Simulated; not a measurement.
# Ba2Co2S4, r2SCAN +U: a self-consistent calculation at fixed positions

Program: an electronic-structure code (development build), plane waves with its own PAW datasets. The cell matches entry 2010018 of the Crystallography Open Database, at 1.009 times its volume per atom.

## Input

Lengths are in Å, energies in eV and positions fractional. Keys for the starting density, mixing and convergence are left out.

```yaml
crystal:
  lattice:
    - [4.5862597, 0.0, 0.0]
    - [0.0, 8.96291339, 0.0]
    - [-0.03439945, 0.0, 4.58312062]
  atoms:
    - { symbol: Ba, position: [0.75, 0.1976, 0.75] }
    - { symbol: Ba, position: [0.25, 0.8024, 0.25] }
    - { symbol: Co, position: [0.75, 0.5938, 0.75], spin: 3.0 }
    - { symbol: Co, position: [0.25, 0.4062, 0.25], spin: -3.0 }
    - { symbol: S, position: [0.75, 0.849, 0.75] }
    - { symbol: S, position: [0.25, 0.151, 0.25] }
    - { symbol: S, position: [0.75, 0.5, 0.25] }
    - { symbol: S, position: [0.25, 0.5, 0.75] }
kpoints:
  mp_grid: { grid: [4, 2, 4], shift: [0.0, 0.5, 0.5] }
magnetization:
  spin_polarized: true
scf:
  occupations: { method: fermi_dirac, width: 0.1202 }
hamiltonian:
  pseudopotentials: { kind: paw }
  xc: r2scan
  hubbard:
    projectors: all-electron-ortho-atomic
    sites: [{ species: Co, l: d, u: 4.3, j: 0.8 }]
basis:
  ecutwfc: 500
```

## Result

- Free energy: -25825.2635 eV per cell, -3228.1579 eV per atom (its zero depends on the PAW datasets)
- Energy extrapolated to zero smearing: -25825.2623 eV per cell
- Valence electrons: 78
- k-points at the start of the run: 8
- Spin: collinear
- Total spin moment of the cell: about 0.0 μB

Electrons near each atom are the smooth valence density's integral over a sphere (radii in Å: Ba 1.40, Co 1.39, S 1.32). The spheres may overlap, only waves up to 11 Å⁻¹ are summed, and the values aren't ionic charges. The spin moments are the program's own, from other spheres that don't overlap.

| Atom | Electrons | Spin moment, μB |
|---|---|---|
| Ba 1 | 7.34 | 0.01 |
| Ba 2 | 7.34 | -0.01 |
| Co 3 | 16.33 | 2.57 |
| Co 4 | 16.33 | -2.57 |
| S 5 | 5.41 | 0.02 |
| S 6 | 5.41 | -0.02 |
| S 7 | 5.53 | 0.00 |
| S 8 | 5.53 | 0.00 |

Long-wave Fourier components of the smooth valence density, as the integral over the cell of the density times exp(-iG·r), in electrons:

| h k l | d, Å | Re | Im |
|---|---|---|---|
| 0 1 0 | 8.963 | -26.0 | 0.00 |
| 0 2 0 | 4.481 | 7.60 | 0.00 |
| 1 1 0 | 4.083 | -12.2 | 0.00 |
| 1 -1 0 | 4.083 | 12.2 | 0.00 |
| 0 1 1 | 4.081 | -12.2 | 0.00 |
| 0 1 -1 | 4.081 | 12.2 | 0.00 |
| 1 0 -1 | 3.254 | 33.6 | 0.00 |
| 1 0 1 | 3.230 | -33.5 | 0.00 |
| 1 2 0 | 3.205 | 22.7 | 0.00 |
| 1 -2 0 | 3.205 | -22.7 | 0.00 |
| 0 2 1 | 3.204 | 22.7 | 0.00 |
| 0 2 -1 | 3.204 | -22.7 | 0.00 |
| 1 1 -1 | 3.059 | -9.76 | 0.00 |
| 1 -1 -1 | 3.059 | -9.76 | 0.00 |

This state isn't known to be the ground state.
